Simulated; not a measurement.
# Zn4S4, r2SCAN: a self-consistent calculation at fixed positions

Program: an electronic-structure code (development build), plane waves with its own PAW datasets. The cell is a known structure type with other elements put in, at an estimated volume. It was generated, and needn't be a real material.

## Input

Lengths are in Å, energies in eV and positions fractional. Keys for the starting density, mixing and convergence are left out.

```yaml
crystal:
  lattice:
    - [-3.418224, 3.418224, 2.983487]
    - [3.418224, -3.418224, 2.983487]
    - [3.418224, 3.418224, -2.983487]
  atoms:
    - { symbol: Zn, position: [0.25, 0.25, 0.0] }
    - { symbol: Zn, position: [0.75, 0.75, 0.0] }
    - { symbol: Zn, position: [0.75, 0.25, 0.5] }
    - { symbol: Zn, position: [0.25, 0.75, 0.5] }
    - { symbol: S, position: [0.679, 0.179, 0.858] }
    - { symbol: S, position: [0.179, 0.321, 0.5] }
    - { symbol: S, position: [0.321, 0.821, 0.142] }
    - { symbol: S, position: [0.821, 0.679, 0.5] }
kpoints:
  mp_grid: { grid: [4, 4, 4], shift: [0.5, 0.5, 0.5] }
magnetization:
  spin_polarized: false
scf:
  occupations: { method: methfessel_paxton, width: 0.0302 }
  lower_state_search: "off"
hamiltonian:
  pseudopotentials: { kind: paw }
  xc: r2scan
basis:
  ecutwfc: 500
```

## Result

- Free energy: -16928.3553 eV per cell, -2116.0444 eV per atom (its zero depends on the PAW datasets)
- Energy extrapolated to zero smearing: -16928.3553 eV per cell
- Valence electrons: 72
- k-points at the start of the run: 11
- Spin: not polarised

Electrons near each atom are the smooth valence density's integral over a sphere (radii in Å: Zn 1.40, S 1.32). The spheres may overlap, only waves up to 11 Å⁻¹ are summed, and the values aren't ionic charges.

| Atom | Electrons |
|---|---|
| Zn 1 | 10.65 |
| Zn 2 | 10.65 |
| Zn 3 | 11.64 |
| Zn 4 | 11.64 |
| S 5 | 5.37 |
| S 6 | 5.37 |
| S 7 | 5.37 |
| S 8 | 5.37 |

Long-wave Fourier components of the smooth valence density, as its integral over the cell times exp(-iG·r), in electrons:

| h k l | d, Å | Re | Im |
|---|---|---|---|
| 1 -1 0 | 4.834 | -3.54 | 0.00 |
| 0 0 1 | 4.834 | -3.54 | 0.00 |
| 1 -1 -1 | 3.418 | 27.6 | 0.00 |
| 1 -1 1 | 3.418 | 27.6 | 0.00 |
| 1 1 -1 | 2.983 | -22.9 | 0.00 |
| 0 1 1 | 2.721 | 6.17 | 0.00 |
| 1 0 -2 | 2.721 | 6.17 | 0.00 |
| 1 -2 0 | 2.721 | -6.17 | 0.00 |
| 1 -2 1 | 2.721 | 6.17 | 0.00 |
| 2 -1 0 | 2.721 | 6.17 | 0.00 |
| 2 -1 -1 | 2.721 | -6.17 | 0.00 |
| 0 1 -2 | 2.721 | -6.17 | 0.00 |
| 1 0 1 | 2.721 | -6.17 | 0.00 |
| 0 2 -1 | 2.539 | -1.28 | 0.00 |

This state isn't known to be the ground state.
